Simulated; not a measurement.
# Cr2Cl4, HSE06: a self-consistent calculation at fixed positions

Program: an electronic-structure code (development build), plane waves with its own PAW datasets. The cell matches entry 2310476 of the Crystallography Open Database, at 1.027 times its volume per atom.

## Input

Lengths are in Å, energies in eV and positions fractional. Keys for the starting density, mixing and convergence are left out.

```yaml
crystal:
  lattice:
    - [6.67918909, 0.0, 0.0]
    - [0.0, 6.00935348, 0.0]
    - [0.0, 0.0, 3.51058421]
  atoms:
    - { symbol: Cr, position: [0.0, 0.0, 0.0], spin: 3.0 }
    - { symbol: Cr, position: [0.5, 0.5, 0.5], spin: 3.0 }
    - { symbol: Cl, position: [0.359, 0.27, 0.0], spin: 0.0 }
    - { symbol: Cl, position: [0.641, 0.73, 0.0], spin: 0.0 }
    - { symbol: Cl, position: [0.859, 0.23, 0.5], spin: 0.0 }
    - { symbol: Cl, position: [0.141, 0.77, 0.5], spin: 0.0 }
kpoints:
  mp_grid: { grid: [2, 2, 3], shift: [0, 0, 0] }
magnetization:
  spin_polarized: true
scf:
  occupations: { method: fermi_dirac, width: 0.015 }
  lower_state_search: full
hamiltonian:
  pseudopotentials: { kind: paw }
  xc: hse06
basis:
  ecutwfc: 420
```

## Result

The hybrid ran on the mesh above. Its free energy and density were then corrected to a 3×3×5 mesh, by adding the change that a PBE run showed between the two meshes.

- Free energy: -11082.3790 eV per cell, -1847.0632 eV per atom (its zero depends on the PAW datasets)
- Valence electrons: 56
- Spin: collinear
- Total spin moment of the cell: about 0.0 μB

Electrons near each atom are the smooth valence density's integral over a sphere (radii in Å: Cr 1.40, Cl 1.28). The spheres may overlap, only waves up to 11 Å⁻¹ are summed, and the values aren't ionic charges. The spin moments are the program's own, from other spheres that don't overlap.

| Atom | Electrons | Spin moment, μB |
|---|---|---|
| Cr 1 | 12.95 | -3.48 |
| Cr 2 | 12.94 | 3.48 |
| Cl 3 | 6.28 | -0.03 |
| Cl 4 | 6.28 | -0.03 |
| Cl 5 | 6.28 | 0.03 |
| Cl 6 | 6.28 | 0.03 |

Long-wave Fourier components of the smooth valence density, as its integral over the cell times exp(-iG·r), in electrons:

| h k l | d, Å | Re | Im |
|---|---|---|---|
| 1 1 0 | 4.467 | 24.1 | 0.00 |
| 1 -1 0 | 4.467 | 24.1 | 0.00 |
| 2 0 0 | 3.340 | 16.8 | 0.00 |
| 1 0 1 | 3.107 | 9.68 | 0.00 |
| 1 0 -1 | 3.107 | 9.68 | 0.00 |
| 0 1 1 | 3.031 | 16.9 | 0.00 |
| 0 1 -1 | 3.031 | 16.9 | 0.00 |
| 0 2 0 | 3.005 | 5.17 | 0.00 |
| 2 1 0 | 2.919 | 13.1 | 0.00 |
| 2 -1 0 | 2.919 | -13.1 | 0.00 |
| 1 1 1 | 2.760 | -9.51 | 0.00 |
| 1 1 -1 | 2.760 | -9.51 | 0.00 |
| 1 -1 1 | 2.760 | 9.51 | 0.00 |
| 1 -1 -1 | 2.760 | 9.51 | 0.00 |

This state isn't known to be the ground state.
